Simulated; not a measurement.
# Cs4O6Te2, a composed functional: a self-consistent calculation at fixed positions

Program: an electronic-structure code (development build), plane waves with its own PAW datasets. The cell is a known structure type with other elements put in, at an estimated volume. It was generated, and needn't be a real material.

## Input

Lengths are in Å, energies in eV and positions fractional. Keys for the starting density, mixing and convergence are left out.

```yaml
crystal:
  lattice:
    - [3.319648, 5.749795, 0.0]
    - [-3.319648, 5.749795, 0.0]
    - [0.0, 0.0, 7.474627]
  atoms:
    - { symbol: Cs, position: [0.0, 0.0, 0.0] }
    - { symbol: O, position: [0.269, 0.1126, 0.2595] }
    - { symbol: O, position: [0.6184, 0.269, 0.2595] }
    - { symbol: O, position: [0.1126, 0.6184, 0.2595] }
    - { symbol: O, position: [0.731, 0.8874, 0.7405] }
    - { symbol: O, position: [0.3816, 0.731, 0.7405] }
    - { symbol: O, position: [0.8874, 0.3816, 0.7405] }
    - { symbol: Cs, position: [0.3333, 0.3334, 0.6246] }
    - { symbol: Cs, position: [0.6667, 0.6666, 0.3754] }
    - { symbol: Te, position: [0.3333, 0.3334, 0.14428] }
    - { symbol: Te, position: [0.6667, 0.6666, 0.85572] }
    - { symbol: Cs, position: [0.0, 0.0, 0.5] }
kpoints:
  mp_grid: { grid: [3, 3, 3], shift: [0.0, 0.0, 0.5] }
magnetization:
  spin_polarized: false
scf:
  occupations: { method: fermi_dirac }
  lower_state_search: "off"
hamiltonian:
  pseudopotentials: { kind: paw }
  xc: { exchange: r2scan, correlation: pbe }
basis:
  ecutwfc: 500
```

## Result

- Free energy: -40145.2990 eV per cell, -3345.4416 eV per atom (its zero depends on the PAW datasets)
- Energy extrapolated to zero smearing: -40145.2990 eV per cell
- Valence electrons: 104
- k-points at the start of the run: 14
- Spin: not polarised

Electrons near each atom are the smooth valence density's integral over a sphere (radii in Å: Cs 1.40, O 0.95, Te 1.40). The spheres may overlap, only waves up to 11 Å⁻¹ are summed, and the values aren't ionic charges.

| Atom | Electrons |
|---|---|
| Cs 1 | 6.74 |
| O 2 | 5.69 |
| O 3 | 5.69 |
| O 4 | 5.69 |
| O 5 | 5.69 |
| O 6 | 5.69 |
| O 7 | 5.69 |
| Cs 8 | 6.72 |
| Cs 9 | 6.72 |
| Te 10 | 14.56 |
| Te 11 | 14.56 |
| Cs 12 | 6.74 |

Long-wave Fourier components of the smooth valence density, as the integral over the cell of the density times exp(-iG·r), in electrons:

| h k l | d, Å | Re | Im |
|---|---|---|---|
| 0 0 1 | 7.475 | 5.04 | 0.00 |
| 0 1 0 | 5.750 | -7.84 | 0.00 |
| 1 0 0 | 5.750 | -7.81 | 0.00 |
| 1 1 0 | 5.750 | -7.81 | 0.00 |
| 0 1 1 | 4.557 | -23.9 | 0.00 |
| 0 1 -1 | 4.557 | 16.8 | 0.00 |
| 1 0 1 | 4.557 | -23.9 | 0.00 |
| 1 0 -1 | 4.557 | 16.8 | 0.00 |
| 1 1 1 | 4.557 | 16.8 | 0.00 |
| 1 1 -1 | 4.557 | -23.9 | 0.00 |
| 0 0 2 | 3.737 | -26.9 | 0.00 |
| 1 -1 0 | 3.320 | 24.5 | 0.00 |
| 1 2 0 | 3.320 | 24.5 | 0.00 |
| 2 1 0 | 3.320 | 24.5 | 0.00 |

This state isn't known to be the ground state.
